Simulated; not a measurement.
# Cd2F2O2H2, r2SCAN: a self-consistent calculation at fixed positions

Program: an electronic-structure code (development build), plane waves with its own PAW datasets. The cell is a known structure type with other elements put in, at an estimated volume, with no exact symmetry. It was generated, and needn't be a real material.

## Input

Lengths are in Å, energies in eV and positions fractional. Keys for the starting density, mixing and convergence are left out.

```yaml
crystal:
  lattice:
    - [1.6538805, 2.87408123, 0.06911381]
    - [-1.6255938, 2.85775078, 0.05941271]
    - [0.02722271, 0.20821966, 9.37776778]
  atoms:
    - { symbol: Cd, position: [0.359811, 0.317227, 0.995771] }
    - { symbol: Cd, position: [0.629543, 0.683128, 0.500752] }
    - { symbol: F, position: [0.336944, 0.340151, 0.337504] }
    - { symbol: F, position: [0.635162, 0.696014, 0.838759] }
    - { symbol: O, position: [0.0273, 0.985093, 0.096134] }
    - { symbol: O, position: [0.0145, 0.033768, 0.603784] }
    - { symbol: H, position: [0.991025, 0.057419, 0.995524] }
    - { symbol: H, position: [0.012907, 0.984001, 0.506301] }
kpoints:
  mp_grid: { grid: [6, 6, 2], shift: [0.0, 0.5, 0.0] }
magnetization:
  spin_polarized: false
scf:
  occupations: { method: fermi_dirac, width: 0.0198 }
  lower_state_search: "off"
hamiltonian:
  pseudopotentials: { kind: paw }
  xc: r2scan
basis:
  ecutwfc: 500
```

## Result

- Free energy: -19321.2213 eV per cell, -2415.1527 eV per atom (its zero depends on the PAW datasets)
- Energy extrapolated to zero smearing: -19321.2213 eV per cell
- Valence electrons: 68
- k-points at the start of the run: 36
- Spin: not polarised

Electrons near each atom are the smooth valence density's integral over a sphere (radii in Å: Cd 1.40, F 0.96, O 0.95, H 0.66). The spheres may overlap, only waves up to 11 Å⁻¹ are summed, and the values aren't ionic charges.

| Atom | Electrons |
|---|---|
| Cd 1 | 19.02 |
| Cd 2 | 19.04 |
| F 3 | 6.65 |
| F 4 | 6.67 |
| O 5 | 5.90 |
| O 6 | 5.94 |
| H 7 | 1.19 |
| H 8 | 1.26 |

Long-wave Fourier components of the smooth valence density, as its integral over the cell times exp(-iG·r), in electrons:

| h k l | d, Å | Re | Im |
|---|---|---|---|
| 0 0 1 | 9.371 | 0.21 | 0.85 |
| 0 0 2 | 4.685 | 32.0 | 1.88 |
| 0 0 3 | 3.123 | 0.62 | 1.35 |
| 1 1 0 | 2.864 | -6.26 | -2.01 |
| 1 0 0 | 2.858 | -13.9 | -2.28 |
| 0 1 0 | 2.834 | -5.68 | -0.10 |
| 1 1 1 | 2.773 | 7.58 | 18.6 |
| 1 0 1 | 2.754 | -6.80 | -15.4 |
| 0 1 1 | 2.726 | -6.26 | -16.4 |
| 1 0 -1 | 2.713 | 7.34 | -14.0 |
| 1 1 -1 | 2.705 | -8.74 | 18.8 |
| 0 1 -1 | 2.700 | 7.54 | -18.0 |
| 1 1 2 | 2.493 | -6.50 | -12.6 |
| 1 0 2 | 2.470 | -9.50 | -13.4 |

This state isn't known to be the ground state.
